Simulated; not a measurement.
# Gd8Ge4, a composed functional: a self-consistent calculation at fixed positions

Program: an electronic-structure code (development build), plane waves with its own PAW datasets. The cell is a known structure type with other elements put in, then strained and with its atoms displaced. It was generated, and needn't be a real material.

## Input

Lengths are in Å, energies in eV and positions fractional. Keys for the starting density, mixing and convergence are left out.

```yaml
crystal:
  lattice:
    - [7.189606, -0.068444, -0.039343]
    - [-0.050534, 5.289215, 0.084344]
    - [-0.054026, 0.15687, 9.998343]
  atoms:
    - { symbol: Gd, position: [0.036365, 0.237203, 0.697898] }
    - { symbol: Gd, position: [0.463093, 0.755414, 0.190586] }
    - { symbol: Gd, position: [0.548008, 0.26843, 0.789006] }
    - { symbol: Gd, position: [0.958737, 0.766769, 0.299831] }
    - { symbol: Ge, position: [0.233566, 0.252588, 0.381569] }
    - { symbol: Ge, position: [0.279343, 0.717798, 0.886978] }
    - { symbol: Ge, position: [0.742492, 0.281797, 0.139566] }
    - { symbol: Ge, position: [0.747138, 0.753262, 0.608544] }
    - { symbol: Gd, position: [0.153447, 0.228468, 0.069566] }
    - { symbol: Gd, position: [0.339987, 0.749033, 0.568776] }
    - { symbol: Gd, position: [0.682252, 0.269424, 0.421828] }
    - { symbol: Gd, position: [0.834004, 0.718043, 0.917295] }
kpoints:
  mp_grid: { grid: [3, 4, 2], shift: [0.0, 0.5, 0.5] }
magnetization:
  spin_polarized: false
scf:
  occupations: { method: fermi_dirac }
  lower_state_search: standard
hamiltonian:
  pseudopotentials: { kind: paw }
  xc: { exchange: r2scan, correlation: pbesol }
basis:
  ecutwfc: 500
```

## Result

- Free energy: -92037.4813 eV per cell, -7669.7901 eV per atom (its zero depends on the PAW datasets)
- Energy extrapolated to zero smearing: -92037.1628 eV per cell
- Valence electrons: 200
- k-points at the start of the run: 12
- Spin: not polarised

Electrons near each atom are the smooth valence density's integral over a sphere (radii in Å: Gd 1.40, Ge 1.40). The spheres may overlap, only waves up to 11 Å⁻¹ are summed, and the values aren't ionic charges.

| Atom | Electrons |
|---|---|
| Gd 1 | 15.78 |
| Gd 2 | 15.79 |
| Gd 3 | 15.80 |
| Gd 4 | 15.78 |
| Ge 5 | 12.83 |
| Ge 6 | 12.84 |
| Ge 7 | 12.91 |
| Ge 8 | 12.91 |
| Gd 9 | 15.82 |
| Gd 10 | 15.82 |
| Gd 11 | 15.84 |
| Gd 12 | 15.83 |

Long-wave Fourier components of the smooth valence density, as its integral over the cell times exp(-iG·r), in electrons:

| h k l | d, Å | Re | Im |
|---|---|---|---|
| 0 0 1 | 9.994 | -2.19 | -1.29 |
| 1 0 0 | 7.188 | 0.31 | 3.60 |
| 1 0 -1 | 5.865 | 5.56 | 0.01 |
| 1 0 1 | 5.807 | 7.05 | -5.30 |
| 0 1 0 | 5.287 | -6.25 | -0.09 |
| 0 0 2 | 4.997 | -9.29 | -0.62 |
| 0 1 1 | 4.735 | -8.21 | -1.55 |
| 0 1 -1 | 4.613 | 1.08 | 4.85 |
| 1 -1 0 | 4.298 | 3.18 | 0.81 |
| 1 1 0 | 4.221 | 5.56 | -11.2 |
| 1 0 -2 | 4.123 | -0.56 | -8.80 |
| 1 0 2 | 4.083 | 1.46 | -2.61 |
| 1 -1 -1 | 3.994 | 4.48 | -3.06 |
| 1 1 1 | 3.915 | -5.62 | -4.48 |

This state isn't known to be the ground state.
